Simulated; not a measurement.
# Ta5Sb3, PBE0: a self-consistent calculation at fixed positions

Program: an electronic-structure code (development build), plane waves with its own PAW datasets. The cell is a crystal's, with a point defect. It was generated, and needn't be a real material.

## Input

Lengths are in Å, energies in eV and positions fractional. Keys for the starting density, mixing and convergence are left out.

```yaml
crystal:
  lattice:
    - [0.00555, -0.00364, 3.561482]
    - [5.113546, -5.073341, 1.794018]
    - [5.205479, 5.170824, -1.777982]
  atoms:
    - { symbol: Ta, position: [0.051911, 0.987518, 0.983008] }
    - { symbol: Ta, position: [0.309499, 0.045401, 0.67187] }
    - { symbol: Ta, position: [0.40413, 0.28931, 0.057966] }
    - { symbol: Ta, position: [0.70735, 0.934884, 0.317065] }
    - { symbol: Ta, position: [0.625015, 0.698432, 0.93889] }
    - { symbol: Sb, position: [0.061767, 0.256971, 0.36247] }
    - { symbol: Sb, position: [0.296957, 0.643982, 0.229907] }
    - { symbol: Sb, position: [0.997574, 0.73514, 0.666613] }
kpoints:
  mp_grid: { grid: [3, 2, 1], shift: [0, 0, 0] }
magnetization:
  spin_polarized: false
scf:
  occupations: { method: fermi_dirac }
hamiltonian:
  pseudopotentials: { kind: paw }
  xc: pbe0
basis:
  ecutwfc: 420
```

## Result

The hybrid ran on the mesh above. Its free energy and density were then corrected to a 5×3×3 mesh, by adding the change that a PBE run showed between the two meshes.

- Free energy: -69113.8294 eV per cell, -8639.2287 eV per atom (its zero depends on the PAW datasets)
- Valence electrons: 110
- k-points at the start of the run: 4
- Spin: not polarised

Electrons near each atom are the smooth valence density's integral over a sphere (radii in Å: Ta 1.40, Sb 1.40). The spheres may overlap, only waves up to 11 Å⁻¹ are summed, and the values aren't ionic charges.

| Atom | Electrons |
|---|---|
| Ta 1 | 11.35 |
| Ta 2 | 10.99 |
| Ta 3 | 10.97 |
| Ta 4 | 11.06 |
| Ta 5 | 11.31 |
| Sb 6 | 13.27 |
| Sb 7 | 13.34 |
| Sb 8 | 13.41 |

Long-wave Fourier components of the smooth valence density, as its integral over the cell times exp(-iG·r), in electrons:

| h k l | d, Å | Re | Im |
|---|---|---|---|
| 0 0 1 | 7.338 | 8.78 | -10.9 |
| 0 1 0 | 7.200 | 16.2 | 12.5 |
| 0 1 1 | 5.159 | -14.8 | 11.0 |
| 0 1 -1 | 5.120 | 7.75 | -4.43 |
| 0 0 2 | 3.669 | -6.79 | -0.05 |
| 0 2 0 | 3.600 | -16.0 | -9.07 |
| 1 1 0 | 3.370 | -3.81 | 2.67 |
| 1 1 -1 | 3.366 | 6.00 | 6.16 |
| 1 0 -1 | 3.363 | -9.71 | -4.72 |
| 1 0 0 | 3.362 | 6.95 | -13.8 |
| 0 1 2 | 3.279 | 8.43 | -8.58 |
| 0 1 -2 | 3.259 | -3.93 | -13.2 |
| 0 2 1 | 3.242 | 5.23 | 2.11 |
| 0 2 -1 | 3.222 | -2.16 | -3.87 |

This state isn't known to be the ground state.
